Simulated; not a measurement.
# Tl2Br2O2Dy6B12, PBEsol: a self-consistent calculation at fixed positions

Program: an electronic-structure code (development build), plane waves with its own PAW datasets. The cell is a stack of two films. It was generated, and needn't be a real material.

## Input

Lengths are in Å, energies in eV and positions fractional. Keys for the starting density, mixing and convergence are left out.

```yaml
crystal:
  lattice:
    - [3.67518, -0.019184, 0.003977]
    - [-0.020634, 3.953995, -0.013535]
    - [0.026588, -0.084129, 24.784833]
  atoms:
    - { symbol: Tl, position: [0.601207, 0.902332, 0.318535] }
    - { symbol: Tl, position: [0.139961, 0.426863, 0.187022] }
    - { symbol: Br, position: [0.617312, 0.909022, 0.120265] }
    - { symbol: Br, position: [0.100254, 0.421632, 0.035677] }
    - { symbol: O, position: [0.614817, 0.3968, 0.254178] }
    - { symbol: O, position: [0.104571, 0.904101, 0.257558] }
    - { symbol: Dy, position: [0.861592, 0.989947, 0.42128] }
    - { symbol: Dy, position: [0.38367, 0.003175, 0.526955] }
    - { symbol: Dy, position: [0.88531, 0.016473, 0.628321] }
    - { symbol: Dy, position: [0.37269, 0.997509, 0.730114] }
    - { symbol: Dy, position: [0.901682, 0.003059, 0.834847] }
    - { symbol: Dy, position: [0.369807, 0.056427, 0.937991] }
    - { symbol: B, position: [0.400598, 0.525237, 0.458432] }
    - { symbol: B, position: [0.876091, 0.498069, 0.558688] }
    - { symbol: B, position: [0.36295, 0.49633, 0.658025] }
    - { symbol: B, position: [0.907293, 0.472555, 0.767172] }
    - { symbol: B, position: [0.376954, 0.486913, 0.867555] }
    - { symbol: B, position: [0.863497, 0.489107, 0.97392] }
    - { symbol: B, position: [0.381695, 0.49575, 0.38975] }
    - { symbol: B, position: [0.874985, 0.515439, 0.485386] }
    - { symbol: B, position: [0.362109, 0.508764, 0.598245] }
    - { symbol: B, position: [0.853741, 0.524924, 0.700413] }
    - { symbol: B, position: [0.395184, 0.507856, 0.798865] }
    - { symbol: B, position: [0.871351, 0.499953, 0.908579] }
kpoints:
  mp_grid: { grid: [5, 5, 1], shift: [0.0, 0.0, 0.0] }
magnetization:
  spin_polarized: false
scf:
  occupations: { method: fermi_dirac }
  lower_state_search: "off"
hamiltonian:
  pseudopotentials: { kind: paw }
  xc: pbesol
basis:
  ecutwfc: 420
```

## Result

- Free energy: -93973.8765 eV per cell, -3915.5782 eV per atom (its zero depends on the PAW datasets)
- Energy extrapolated to zero smearing: -93971.7964 eV per cell
- Valence electrons: 208
- k-points at the start of the run: 13
- Spin: not polarised

Electrons near each atom are the smooth valence density's integral over a sphere (radii in Å: Tl 1.40, Br 1.40, O 0.95, Dy 1.40, B 1.15). The spheres may overlap, only waves up to 11 Å⁻¹ are summed, and the values aren't ionic charges.

| Atom | Electrons |
|---|---|
| Tl 1 | 11.25 |
| Tl 2 | 11.07 |
| Br 3 | 5.99 |
| Br 4 | 6.29 |
| O 5 | 5.35 |
| O 6 | 5.37 |
| Dy 7 | 18.11 |
| Dy 8 | 18.12 |
| Dy 9 | 18.15 |
| Dy 10 | 18.13 |
| Dy 11 | 18.12 |
| Dy 12 | 18.08 |
| B 13 | 2.98 |
| B 14 | 2.77 |
| B 15 | 3.12 |
| B 16 | 2.96 |
| B 17 | 2.87 |
| B 18 | 3.20 |
| B 19 | 2.57 |
| B 20 | 2.89 |
| B 21 | 3.15 |
| B 22 | 2.87 |
| B 23 | 2.93 |
| B 24 | 2.95 |

Long-wave Fourier components of the smooth valence density, as its integral over the cell times exp(-iG·r), in electrons:

| h k l | d, Å | Re | Im |
|---|---|---|---|
| 0 0 1 | 24.784 | -21.1 | 26.0 |
| 0 0 2 | 12.392 | -4.75 | 12.6 |
| 0 0 3 | 8.261 | -8.02 | 14.0 |
| 0 0 4 | 6.196 | 2.27 | 14.7 |
| 0 0 5 | 4.957 | 2.12 | 0.67 |
| 0 0 6 | 4.131 | -8.59 | 7.36 |
| 0 1 0 | 3.954 | 64.9 | -4.62 |
| 0 1 -1 | 3.909 | -27.4 | -37.3 |
| 0 1 1 | 3.900 | -16.0 | 18.9 |
| 0 1 -2 | 3.774 | 8.24 | -22.6 |
| 0 1 2 | 3.759 | 1.77 | 12.8 |
| 1 0 0 | 3.675 | -0.02 | -2.12 |
| 1 0 1 | 3.636 | 7.40 | -12.1 |
| 1 0 -1 | 3.634 | -5.54 | -14.6 |

This state isn't known to be the ground state.
